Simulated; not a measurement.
# ClPO4Bi2, PBE with spin-orbit coupling: a self-consistent calculation at fixed positions

Program: an electronic-structure code (development build), plane waves with its own PAW datasets. The cell is a known structure type with other elements put in, at an estimated volume. It was generated, and needn't be a real material.

## Input

Lengths are in Å, energies in eV and positions fractional. Keys for the starting density, mixing and convergence are left out.

```yaml
crystal:
  lattice:
    - [3.77636, 0.0, 0.0]
    - [0.0, 3.77636, 0.0]
    - [0.0, 0.0, 8.7475]
  atoms:
    - { symbol: Cl, position: [0.0, 0.0, 0.5] }
    - { symbol: P, position: [0.0, 0.0, 0.0] }
    - { symbol: O, position: [0.5, 0.0, 0.848] }
    - { symbol: O, position: [0.0, 0.5, 0.848] }
    - { symbol: O, position: [0.5, 0.0, 0.152] }
    - { symbol: O, position: [0.0, 0.5, 0.152] }
    - { symbol: Bi, position: [0.5, 0.5, 0.7193] }
    - { symbol: Bi, position: [0.5, 0.5, 0.2807] }
kpoints:
  mp_grid: { grid: [5, 5, 2], shift: [0.5, 0.5, 0.0] }
magnetization:
  noncollinear: true
  spin_orbit: true
scf:
  occupations: { method: methfessel_paxton, width: 0.2425 }
hamiltonian:
  pseudopotentials: { kind: paw_fr }
  xc: pbe
basis:
  ecutwfc: 420
```

## Result

- Free energy: -28977.7755 eV per cell, -3622.2219 eV per atom (its zero depends on the PAW datasets)
- Energy extrapolated to zero smearing: -28977.7755 eV per cell
- Valence electrons: 66
- k-points at the start of the run: 12
- Spin: spinor wavefunctions, with every site's spin moment under 0.01 μB

Electrons near each atom are the smooth valence density's integral over a sphere (radii in Å: Cl 1.28, P 1.39, O 0.95, Bi 1.40). The spheres may overlap, only waves up to 11 Å⁻¹ are summed, and the values aren't ionic charges.

| Atom | Electrons |
|---|---|
| Cl 1 | 6.21 |
| P 2 | 3.84 |
| O 3 | 5.62 |
| O 4 | 5.62 |
| O 5 | 5.62 |
| O 6 | 5.62 |
| Bi 7 | 12.85 |
| Bi 8 | 12.85 |

Long-wave Fourier components of the smooth valence density, as its integral over the cell times exp(-iG·r), in electrons:

| h k l | d, Å | Re | Im |
|---|---|---|---|
| 0 0 1 | 8.748 | 6.04 | 0.00 |
| 0 0 2 | 4.374 | -18.7 | 0.00 |
| 0 1 0 | 3.776 | -12.3 | 0.00 |
| 1 0 0 | 3.776 | -12.3 | 0.00 |
| 0 1 1 | 3.467 | 1.40 | 0.00 |
| 0 1 -1 | 3.467 | 1.40 | 0.00 |
| 1 0 1 | 3.467 | 1.40 | 0.00 |
| 1 0 -1 | 3.467 | 1.40 | 0.00 |
| 0 0 3 | 2.916 | -10.4 | 0.00 |
| 0 1 2 | 2.858 | 18.4 | 0.00 |
| 0 1 -2 | 2.858 | 18.4 | 0.00 |
| 1 0 2 | 2.858 | 18.4 | 0.00 |
| 1 0 -2 | 2.858 | 18.4 | 0.00 |
| 1 1 0 | 2.670 | 1.39 | 0.00 |

This state isn't known to be the ground state.
